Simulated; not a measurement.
# Cs2Cu4Br6, PBE: a self-consistent calculation at fixed positions

Program: an electronic-structure code (development build), plane waves with its own PAW datasets. The cell is strained, with displaced atoms. It was generated, and needn't be a real material.

## Input

Lengths are in Å, energies in eV and positions fractional. Keys for the starting density, mixing and convergence are left out.

```yaml
crystal:
  lattice:
    - [5.02265, 6.044857, 0.046337]
    - [4.778927, -5.850017, -0.277541]
    - [0.136156, -0.152478, -6.112622]
  atoms:
    - { symbol: Cs, position: [0.67516, 0.315414, 0.747694] }
    - { symbol: Cs, position: [0.316652, 0.6634, 0.243114] }
    - { symbol: Cu, position: [0.838961, 0.832803, 0.992989] }
    - { symbol: Cu, position: [0.161844, 0.153537, 0.496733] }
    - { symbol: Cu, position: [0.149539, 0.149931, 0.013911] }
    - { symbol: Cu, position: [0.847439, 0.84184, 0.500045] }
    - { symbol: Br, position: [0.112925, 0.885418, 0.757302] }
    - { symbol: Br, position: [0.88107, 0.124828, 0.250875] }
    - { symbol: Br, position: [0.588481, 0.834621, 0.754547] }
    - { symbol: Br, position: [0.412642, 0.16054, 0.259048] }
    - { symbol: Br, position: [0.838985, 0.593803, 0.25447] }
    - { symbol: Br, position: [0.158393, 0.406851, 0.744063] }
kpoints:
  mp_grid: { grid: [3, 3, 3], shift: [0.0, 0.0, 0.0] }
magnetization:
  spin_polarized: false
scf:
  occupations: { method: fermi_dirac }
  lower_state_search: "off"
hamiltonian:
  pseudopotentials: { kind: paw }
  xc: pbe
basis:
  ecutwfc: 420
```

## Result

- Free energy: -54550.5648 eV per cell, -4545.8804 eV per atom (its zero depends on the PAW datasets)
- Energy extrapolated to zero smearing: -54550.5646 eV per cell
- Valence electrons: 136
- k-points at the start of the run: 14
- Spin: not polarised

Electrons near each atom are the smooth valence density's integral over a sphere (radii in Å: Cs 1.40, Cu 1.40, Br 1.40). The spheres may overlap, only waves up to 11 Å⁻¹ are summed, and the values aren't ionic charges.

| Atom | Electrons |
|---|---|
| Cs 1 | 6.69 |
| Cs 2 | 6.69 |
| Cu 3 | 18.48 |
| Cu 4 | 18.42 |
| Cu 5 | 18.39 |
| Cu 6 | 18.37 |
| Br 7 | 6.17 |
| Br 8 | 6.14 |
| Br 9 | 6.13 |
| Br 10 | 6.12 |
| Br 11 | 6.16 |
| Br 12 | 6.14 |

Long-wave Fourier components of the smooth valence density, as its integral over the cell times exp(-iG·r), in electrons:

| h k l | d, Å | Re | Im |
|---|---|---|---|
| 1 0 0 | 7.714 | 39.2 | 0.25 |
| 0 1 0 | 7.401 | 38.1 | 0.73 |
| 0 0 1 | 6.101 | -0.20 | -1.11 |
| 1 -1 0 | 5.938 | 63.6 | -1.77 |
| 1 1 0 | 4.894 | -23.4 | -0.25 |
| 0 1 1 | 4.877 | -2.33 | 1.64 |
| 1 0 1 | 4.791 | -2.06 | 0.34 |
| 1 0 -1 | 4.779 | 2.68 | 1.79 |
| 0 1 -1 | 4.555 | 1.78 | 1.57 |
| 1 -1 -1 | 4.374 | 1.23 | 2.07 |
| 1 -1 1 | 4.146 | -1.41 | 0.34 |
| 1 1 1 | 3.909 | -1.15 | -1.17 |
| 2 0 0 | 3.857 | -28.9 | -0.46 |
| 1 1 -1 | 3.732 | 2.30 | -1.66 |

This state isn't known to be the ground state.
